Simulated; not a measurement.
# Pd4As4Se4, a composed functional: a self-consistent calculation at fixed positions

Program: an electronic-structure code (development build), plane waves with its own PAW datasets. The cell is strained, with displaced atoms. It was generated, and needn't be a real material.

## Input

Lengths are in Å, energies in eV and positions fractional. Keys for the starting density, mixing and convergence are left out.

```yaml
crystal:
  lattice:
    - [5.830638, 0.011402, 0.092139]
    - [0.011402, 5.99592, 0.070275]
    - [0.092139, 0.070275, 6.036867]
  atoms:
    - { symbol: Pd, position: [0.042779, 0.011794, 0.035395] }
    - { symbol: Pd, position: [0.425943, 0.044529, 0.457226] }
    - { symbol: Pd, position: [0.512419, 0.5076, 0.979867] }
    - { symbol: Pd, position: [0.0086, 0.48941, 0.526821] }
    - { symbol: As, position: [0.645601, 0.603973, 0.646603] }
    - { symbol: As, position: [0.873153, 0.353966, 0.146921] }
    - { symbol: As, position: [0.078614, 0.875234, 0.343664] }
    - { symbol: As, position: [0.382911, 0.129034, 0.92536] }
    - { symbol: Se, position: [0.378994, 0.37851, 0.385599] }
    - { symbol: Se, position: [0.099854, 0.637115, 0.918717] }
    - { symbol: Se, position: [0.841138, 0.08234, 0.649948] }
    - { symbol: Se, position: [0.633574, 0.874686, 0.106209] }
kpoints:
  mp_grid: { grid: [3, 3, 3], shift: [0.5, 0.5, 0.5] }
magnetization:
  spin_polarized: false
scf:
  occupations: { method: fermi_dirac, width: 0.0101 }
  lower_state_search: "off"
hamiltonian:
  pseudopotentials: { kind: paw }
  xc: { exchange: { pbe: 0.83, slater: 0.17 }, correlation: pbe }
basis:
  ecutwfc: 420
```

## Result

- Free energy: -68902.7950 eV per cell, -5741.8996 eV per atom (its zero depends on the PAW datasets)
- Energy extrapolated to zero smearing: -68902.7925 eV per cell
- Valence electrons: 196
- k-points at the start of the run: 14
- Spin: not polarised

Electrons near each atom are the smooth valence density's integral over a sphere (radii in Å: Pd 1.40, As 1.40, Se 1.40). The spheres may overlap, only waves up to 11 Å⁻¹ are summed, and the values aren't ionic charges.

| Atom | Electrons |
|---|---|
| Pd 1 | 18.27 |
| Pd 2 | 17.74 |
| Pd 3 | 17.75 |
| Pd 4 | 17.56 |
| As 5 | 14.30 |
| As 6 | 14.11 |
| As 7 | 14.69 |
| As 8 | 14.36 |
| Se 9 | 15.64 |
| Se 10 | 15.17 |
| Se 11 | 14.96 |
| Se 12 | 15.20 |

Long-wave Fourier components of the smooth valence density, as its integral over the cell times exp(-iG·r), in electrons:

| h k l | d, Å | Re | Im |
|---|---|---|---|
| 0 0 1 | 6.033 | 9.13 | -7.81 |
| 0 1 0 | 5.995 | 2.17 | -4.62 |
| 1 0 0 | 5.829 | 3.54 | -1.78 |
| 0 1 1 | 4.303 | 1.30 | -2.60 |
| 1 0 1 | 4.258 | -10.9 | -1.07 |
| 0 1 -1 | 4.204 | 8.21 | 18.5 |
| 1 1 0 | 4.186 | -1.32 | 3.45 |
| 1 -1 0 | 4.172 | 8.15 | -13.4 |
| 1 0 -1 | 4.128 | 7.79 | 3.02 |
| 1 1 1 | 3.503 | 17.1 | -5.38 |
| 1 -1 1 | 3.441 | 8.57 | 2.84 |
| 1 -1 -1 | 3.422 | 17.4 | 2.38 |
| 1 1 -1 | 3.379 | 18.8 | -5.80 |
| 0 0 2 | 3.017 | 45.8 | -2.77 |

This state isn't known to be the ground state.
